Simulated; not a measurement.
# Ag2Br6Pb2, a composed functional: a self-consistent calculation at fixed positions

Program: an electronic-structure code (development build), plane waves with its own PAW datasets. The cell is a known structure type with other elements put in, at an estimated volume. It was generated, and needn't be a real material.

## Input

Lengths are in Å, energies in eV and positions fractional. Keys for the starting density, mixing and convergence are left out.

```yaml
crystal:
  lattice:
    - [3.688256, 6.388246, 0.0]
    - [-3.688256, 6.388246, 0.0]
    - [0.0, 0.0, 6.31235]
  atoms:
    - { symbol: Ag, position: [0.0, 0.0, 0.0] }
    - { symbol: Ag, position: [0.0, 0.0, 0.5] }
    - { symbol: Br, position: [0.153, 0.153, 0.25] }
    - { symbol: Br, position: [0.847, 0.306, 0.75] }
    - { symbol: Br, position: [0.694, 0.153, 0.25] }
    - { symbol: Br, position: [0.847, 0.847, 0.75] }
    - { symbol: Br, position: [0.153, 0.694, 0.25] }
    - { symbol: Br, position: [0.306, 0.847, 0.75] }
    - { symbol: Pb, position: [0.3333, 0.3334, 0.75] }
    - { symbol: Pb, position: [0.6666, 0.6667, 0.25] }
kpoints:
  mp_grid: { grid: [3, 3, 3], shift: [0.0, 0.0, 0.0] }
magnetization:
  spin_polarized: false
scf:
  occupations: { method: fermi_dirac, width: 0.1206 }
  lower_state_search: "off"
hamiltonian:
  pseudopotentials: { kind: paw }
  xc: { exchange: { slater: 0.83, rpw86: 0.17 }, correlation: pbesol }
basis:
  ecutwfc: 420
```

## Result

- Free energy: -54247.3707 eV per cell, -5424.7371 eV per atom (its zero depends on the PAW datasets)
- Energy extrapolated to zero smearing: -54247.2514 eV per cell
- Valence electrons: 108
- k-points at the start of the run: 8
- Spin: not polarised

Electrons near each atom are the smooth valence density's integral over a sphere (radii in Å: Ag 1.40, Br 1.40, Pb 1.40). The spheres may overlap, only waves up to 11 Å⁻¹ are summed, and the values aren't ionic charges.

| Atom | Electrons |
|---|---|
| Ag 1 | 18.42 |
| Ag 2 | 18.42 |
| Br 3 | 6.11 |
| Br 4 | 6.11 |
| Br 5 | 6.11 |
| Br 6 | 6.11 |
| Br 7 | 6.11 |
| Br 8 | 6.11 |
| Pb 9 | 11.63 |
| Pb 10 | 11.63 |

Long-wave Fourier components of the smooth valence density, as its integral over the cell times exp(-iG·r), in electrons:

| h k l | d, Å | Re | Im |
|---|---|---|---|
| 0 1 0 | 6.388 | 31.8 | 0.00 |
| 1 0 0 | 6.388 | 31.8 | 0.00 |
| 1 1 0 | 6.388 | 31.8 | 0.00 |
| 0 1 1 | 4.490 | 10.6 | -0.01 |
| 0 1 -1 | 4.490 | -10.6 | 0.01 |
| 1 0 1 | 4.490 | 10.6 | 0.01 |
| 1 0 -1 | 4.490 | -10.6 | -0.01 |
| 1 1 1 | 4.490 | -10.6 | 0.00 |
| 1 1 -1 | 4.490 | 10.6 | 0.00 |
| 1 -1 0 | 3.688 | 38.8 | 0.01 |
| 1 2 0 | 3.688 | 38.9 | -0.01 |
| 2 1 0 | 3.688 | 38.9 | 0.01 |
| 0 2 0 | 3.194 | 9.30 | 0.00 |
| 2 0 0 | 3.194 | 9.30 | 0.00 |

This state isn't known to be the ground state.
